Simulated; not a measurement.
# In2ZnTe4, a composed functional: a self-consistent calculation at fixed positions

Program: an electronic-structure code (development build), plane waves with its own PAW datasets. The cell is strained, with displaced atoms. It was generated, and needn't be a real material.

## Input

Lengths are in Å, energies in eV and positions fractional. Keys for the starting density, mixing and convergence are left out.

```yaml
crystal:
  lattice:
    - [0.011997, 6.324109, -0.016156]
    - [6.329322, 0.011997, 0.009663]
    - [3.161, 3.184204, -6.303197]
  atoms:
    - { symbol: In, position: [0.536704, 0.481845, 0.974766] }
    - { symbol: In, position: [0.754075, 0.249053, 0.485137] }
    - { symbol: Zn, position: [0.036914, 0.994485, 0.966862] }
    - { symbol: Te, position: [0.377139, 0.386396, 0.727128] }
    - { symbol: Te, position: [0.669047, 0.162949, 0.234146] }
    - { symbol: Te, position: [0.892554, 0.897402, 0.736791] }
    - { symbol: Te, position: [0.123517, 0.597122, 0.239622] }
kpoints:
  mp_grid: { grid: [3, 3, 3], shift: [0.0, 0.0, 0.5] }
magnetization:
  spin_polarized: false
scf:
  occupations: { method: fermi_dirac, width: 0.0517 }
  lower_state_search: "off"
hamiltonian:
  pseudopotentials: { kind: paw }
  xc: { exchange: r2scan, correlation: pbesol }
basis:
  ecutwfc: 500
```

## Result

- Free energy: -42591.9590 eV per cell, -6084.5656 eV per atom (its zero depends on the PAW datasets)
- Energy extrapolated to zero smearing: -42591.9590 eV per cell
- Valence electrons: 102
- k-points at the start of the run: 14
- Spin: not polarised

Electrons near each atom are the smooth valence density's integral over a sphere (radii in Å: In 1.40, Zn 1.40, Te 1.40). The spheres may overlap, only waves up to 11 Å⁻¹ are summed, and the values aren't ionic charges.

| Atom | Electrons |
|---|---|
| In 1 | 11.42 |
| In 2 | 11.67 |
| Zn 3 | 11.07 |
| Te 4 | 14.17 |
| Te 5 | 14.32 |
| Te 6 | 14.21 |
| Te 7 | 14.20 |

Long-wave Fourier components of the smooth valence density, as its integral over the cell times exp(-iG·r), in electrons:

| h k l | d, Å | Re | Im |
|---|---|---|---|
| 0 0 1 | 6.300 | 9.59 | 2.75 |
| 1 0 1 | 5.664 | 4.27 | -11.1 |
| 0 1 0 | 5.663 | -3.47 | -16.0 |
| 0 1 1 | 5.649 | -3.67 | 14.9 |
| 1 0 0 | 5.640 | 4.05 | 12.0 |
| 1 1 1 | 4.482 | 8.53 | -0.77 |
| 1 -1 0 | 4.465 | 8.92 | -2.01 |
| 1 1 2 | 3.655 | 27.4 | -37.4 |
| 1 -1 1 | 3.653 | 23.5 | 42.0 |
| 1 1 0 | 3.650 | 33.5 | 38.8 |
| 1 -1 -1 | 3.633 | 18.9 | -52.7 |
| 1 0 2 | 3.507 | -4.26 | 8.81 |
| 0 1 -1 | 3.505 | 4.05 | 3.35 |
| 0 1 2 | 3.495 | 2.68 | -3.60 |

This state isn't known to be the ground state.
